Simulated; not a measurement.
# Ti2Cl4, PBE: a self-consistent calculation at fixed positions

Program: an electronic-structure code (development build), plane waves with its own PAW datasets. The cell is a known structure type with other elements put in, at an estimated volume. It was generated, and needn't be a real material.

## Input

Lengths are in Å, energies in eV and positions fractional. Keys for the starting density, mixing and convergence are left out.

```yaml
crystal:
  lattice:
    - [6.11289202, 0.0, 0.0]
    - [0.0, 6.11289202, 0.0]
    - [0.0, 0.0, 4.01831982]
  atoms:
    - { symbol: Ti, position: [0.0, 0.0, 0.0], spin: 2.0 }
    - { symbol: Ti, position: [0.5, 0.5, 0.5], spin: 2.0 }
    - { symbol: Cl, position: [0.304, 0.304, 0.0] }
    - { symbol: Cl, position: [0.696, 0.696, 0.0] }
    - { symbol: Cl, position: [0.804, 0.196, 0.5] }
    - { symbol: Cl, position: [0.196, 0.804, 0.5] }
kpoints:
  mp_grid: { grid: [3, 3, 5], shift: [0.0, 0.0, 0.0] }
magnetization:
  spin_polarized: true
scf:
  occupations: { method: fermi_dirac }
hamiltonian:
  pseudopotentials: { kind: paw }
  xc: pbe
basis:
  ecutwfc: 420
```

## Result

- Free energy: -9325.2257 eV per cell, -1554.2043 eV per atom (its zero depends on the PAW datasets)
- Energy extrapolated to zero smearing: -9325.1327 eV per cell
- Valence electrons: 52
- k-points at the start of the run: 9
- Spin: collinear
- Total spin moment of the cell: about 4.0 μB

Electrons near each atom are the smooth valence density's integral over a sphere (radii in Å: Ti 1.40, Cl 1.28). The spheres may overlap, only waves up to 11 Å⁻¹ are summed, and the values aren't ionic charges. The spin moments are the program's own, from other spheres that don't overlap.

| Atom | Electrons | Spin moment, μB |
|---|---|---|
| Ti 1 | 10.59 | 1.58 |
| Ti 2 | 10.59 | 1.58 |
| Cl 3 | 6.24 | -0.01 |
| Cl 4 | 6.24 | -0.01 |
| Cl 5 | 6.24 | -0.01 |
| Cl 6 | 6.24 | -0.01 |

Long-wave Fourier components of the smooth valence density, as its integral over the cell times exp(-iG·r), in electrons:

| h k l | d, Å | Re | Im |
|---|---|---|---|
| 1 1 0 | 4.322 | 20.2 | 0.00 |
| 1 -1 0 | 4.322 | 20.2 | 0.00 |
| 0 1 1 | 3.358 | 10.3 | 0.00 |
| 0 1 -1 | 3.358 | 10.3 | 0.00 |
| 1 0 1 | 3.358 | 10.3 | 0.00 |
| 1 0 -1 | 3.358 | 10.3 | 0.00 |
| 0 2 0 | 3.056 | 3.72 | 0.00 |
| 2 0 0 | 3.056 | 3.72 | 0.00 |
| 1 1 1 | 2.943 | -12.1 | 0.00 |
| 1 1 -1 | 2.943 | -12.1 | 0.00 |
| 1 -1 1 | 2.943 | 12.1 | 0.00 |
| 1 -1 -1 | 2.943 | 12.1 | 0.00 |
| 1 2 0 | 2.734 | 7.20 | 0.00 |
| 1 -2 0 | 2.734 | -7.20 | 0.00 |

This state isn't known to be the ground state.
